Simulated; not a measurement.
# SrCrS2, PBE0: a self-consistent calculation at fixed positions

Program: an electronic-structure code (development build), plane waves with its own PAW datasets. The cell is a known structure type with other elements put in, at an estimated volume. It was generated, and needn't be a real material.

## Input

Lengths are in Å, energies in eV and positions fractional. Keys for the starting density, mixing and convergence are left out.

```yaml
crystal:
  lattice:
    - [1.885834, 3.266353, 0.0]
    - [-1.885834, 3.266353, 0.0]
    - [0.0, -2.177569, 6.870381]
  atoms:
    - { symbol: Sr, position: [0.5, 0.5, 0.5] }
    - { symbol: Cr, position: [0.0, 0.0, 0.0], spin: 3.0 }
    - { symbol: S, position: [0.2656, 0.2656, 0.7968] }
    - { symbol: S, position: [0.7344, 0.7344, 0.2032] }
kpoints:
  mp_grid: { grid: [6, 6, 3], shift: [0, 0, 0] }
magnetization:
  spin_polarized: true
scf:
  occupations: { method: fermi_dirac }
hamiltonian:
  pseudopotentials: { kind: paw }
  xc: pbe0
basis:
  ecutwfc: 420
```

## Result

- Free energy: -8734.6987 eV per cell, -2183.6747 eV per atom (its zero depends on the PAW datasets)
- Energy extrapolated to zero smearing: -8734.6987 eV per cell
- Valence electrons: 36
- k-points at the start of the run: 34
- Spin: collinear
- Total spin moment of the cell: about 4.0 μB

Electrons near each atom are the smooth valence density's integral over a sphere (radii in Å: Sr 1.40, Cr 1.40, S 1.32). The spheres may overlap, only waves up to 11 Å⁻¹ are summed, and the values aren't ionic charges. The spin moments are the program's own, from other spheres that don't overlap.

| Atom | Electrons | Spin moment, μB |
|---|---|---|
| Sr 1 | 8.06 | 0.02 |
| Cr 2 | 12.94 | 3.54 |
| S 3 | 5.44 | 0.00 |
| S 4 | 5.44 | 0.00 |

Long-wave Fourier components of the smooth valence density, as its integral over the cell times exp(-iG·r), in electrons:

| h k l | d, Å | Re | Im |
|---|---|---|---|
| 0 0 1 | 6.870 | 7.54 | 0.00 |
| 0 0 2 | 3.435 | 9.79 | 0.00 |
| 1 1 -1 | 3.226 | 4.17 | 0.00 |
| 0 1 0 | 3.226 | 4.14 | 0.00 |
| 1 0 0 | 3.226 | 4.14 | 0.00 |
| 1 1 0 | 3.114 | 8.79 | 0.00 |
| 0 1 -1 | 3.114 | 8.79 | 0.00 |
| 1 0 -1 | 3.114 | 8.79 | 0.00 |
| 1 1 -2 | 2.759 | 17.4 | 0.00 |
| 0 1 1 | 2.759 | 17.2 | 0.00 |
| 1 0 1 | 2.759 | 17.2 | 0.00 |
| 0 1 -2 | 2.560 | 2.93 | 0.00 |
| 1 1 1 | 2.560 | 2.91 | 0.00 |
| 1 0 -2 | 2.560 | 2.93 | 0.00 |

This state isn't known to be the ground state. A hybrid can settle in a wrong state on a partly filled d or f shell, so these values are doubtful.
